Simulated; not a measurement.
# H2S, BLYP: a self-consistent calculation at fixed positions

Program: an electronic-structure code (development build), plane waves with its own PAW datasets. The cell is a known structure type with other elements put in, at an estimated volume, with no exact symmetry. It was generated, and needn't be a real material.

## Input

Lengths are in Å, energies in eV and positions fractional. Keys for the starting density, mixing and convergence are left out.

```yaml
crystal:
  lattice:
    - [0.06576857, 2.78320407, 2.77674826]
    - [2.74704995, 0.06267779, 2.77984002]
    - [2.76732104, 2.80656593, 0.0424067]
  atoms:
    - { symbol: H, position: [0.221139, 0.187725, 0.298065] }
    - { symbol: H, position: [0.704094, 0.772848, 0.798914] }
    - { symbol: S, position: [0.992511, 0.019162, 0.005811] }
kpoints:
  mp_grid: { grid: [6, 6, 6], shift: [0.5, 0.5, 0.5] }
magnetization:
  spin_polarized: false
scf:
  occupations: { method: fermi_dirac }
  lower_state_search: "off"
hamiltonian:
  pseudopotentials: { kind: paw }
  xc: blyp
basis:
  ecutwfc: 420
```

## Result

- Free energy: -934.6069 eV per cell, -311.5356 eV per atom (its zero depends on the PAW datasets)
- Energy extrapolated to zero smearing: -934.5976 eV per cell
- Valence electrons: 8
- k-points at the start of the run: 108
- Spin: not polarised

Electrons near each atom are the smooth valence density's integral over a sphere (radii in Å: H 0.66, S 1.32). The spheres may overlap, only waves up to 11 Å⁻¹ are summed, and the values aren't ionic charges.

| Atom | Electrons |
|---|---|
| H 1 | 0.42 |
| H 2 | 0.42 |
| S 3 | 4.87 |

Long-wave Fourier components of the smooth valence density, as the integral over the cell of the density times exp(-iG·r), in electrons:

| h k l | d, Å | Re | Im |
|---|---|---|---|
| 1 1 1 | 3.239 | 2.61 | -0.34 |
| 0 0 1 | 3.173 | 2.77 | -0.09 |
| 0 1 0 | 3.142 | 2.97 | -0.29 |
| 1 0 0 | 3.137 | 2.66 | 0.10 |
| 1 0 1 | 2.762 | 1.17 | 0.09 |
| 1 1 0 | 2.757 | 1.23 | -0.56 |
| 0 1 1 | 2.723 | 1.14 | -0.15 |
| 1 1 2 | 1.970 | 1.29 | -0.27 |
| 2 1 1 | 1.965 | 1.28 | 0.17 |
| 1 2 1 | 1.953 | 1.18 | -0.03 |
| 0 1 -1 | 1.938 | 1.15 | 0.22 |
| 1 0 -1 | 1.922 | 1.10 | 0.39 |
| 1 -1 0 | 1.910 | 1.13 | 0.16 |
| 2 1 2 | 1.687 | 0.34 | 0.00 |

This state isn't known to be the ground state.
